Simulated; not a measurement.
# VO2Li, HSE06: a self-consistent calculation at fixed positions

Program: an electronic-structure code (development build), plane waves with its own PAW datasets. The cell matches entry 1529719 of the Crystallography Open Database, at 0.975 times its volume per atom.

## Input

Lengths are in Å, energies in eV and positions fractional. Keys for the starting density, mixing and convergence are left out.

```yaml
crystal:
  lattice:
    - [2.813828, 0.0, 0.0]
    - [-1.406914, 2.436853, 0.0]
    - [-1.406914, 0.812284, 4.883732]
  atoms:
    - { symbol: V, position: [0.5, 0.5, 0.5], spin: 2.0 }
    - { symbol: O, position: [0.2418, 0.7582, 0.7254] }
    - { symbol: O, position: [0.7582, 0.2418, 0.2746] }
    - { symbol: Li, position: [0.0, 0.0, 0.0] }
kpoints:
  mp_grid: { grid: [7, 7, 4], shift: [0, 0, 0] }
magnetization:
  spin_polarized: true
scf:
  occupations: { method: fermi_dirac }
hamiltonian:
  pseudopotentials: { kind: paw }
  xc: hse06
basis:
  ecutwfc: 420
```

## Result

- Free energy: -4255.0784 eV per cell, -1063.7696 eV per atom (its zero depends on the PAW datasets)
- Energy extrapolated to zero smearing: -4255.0784 eV per cell
- Valence electrons: 28
- k-points at the start of the run: 60
- Spin: collinear
- Total spin moment of the cell: about 2.0 μB

Electrons near each atom are the smooth valence density's integral over a sphere (radii in Å: V 1.40, O 0.95, Li 1.40). The spheres may overlap, only waves up to 11 Å⁻¹ are summed, and the values aren't ionic charges. The spin moments are the program's own, from other spheres that don't overlap.

| Atom | Electrons | Spin moment, μB |
|---|---|---|
| V 1 | 13.40 | 1.49 |
| O 2 | 5.87 | 0.04 |
| O 3 | 5.87 | 0.04 |
| Li 4 | 3.43 | 0.00 |

Long-wave Fourier components of the smooth valence density, as its integral over the cell times exp(-iG·r), in electrons:

| h k l | d, Å | Re | Im |
|---|---|---|---|
| 0 0 1 | 4.884 | -9.94 | 0.00 |
| 0 0 2 | 2.442 | 1.42 | 0.00 |
| 0 1 0 | 2.404 | -4.83 | 0.00 |
| 1 0 0 | 2.404 | -4.83 | 0.00 |
| 1 -1 -1 | 2.404 | -4.83 | 0.00 |
| 1 0 -1 | 2.312 | 1.01 | 0.00 |
| 1 -1 0 | 2.312 | 1.01 | 0.00 |
| 0 1 1 | 2.312 | 1.01 | 0.00 |
| 1 0 1 | 2.029 | 13.5 | 0.00 |
| 1 -1 -2 | 2.029 | 13.5 | 0.00 |
| 0 1 -1 | 2.029 | 13.5 | 0.00 |
| 1 0 -2 | 1.874 | -2.49 | 0.00 |
| 1 -1 1 | 1.874 | -2.49 | 0.00 |
| 0 1 2 | 1.874 | -2.49 | 0.00 |

This state isn't known to be the ground state. A hybrid can settle in a wrong state on a partly filled d or f shell, so these values are doubtful.
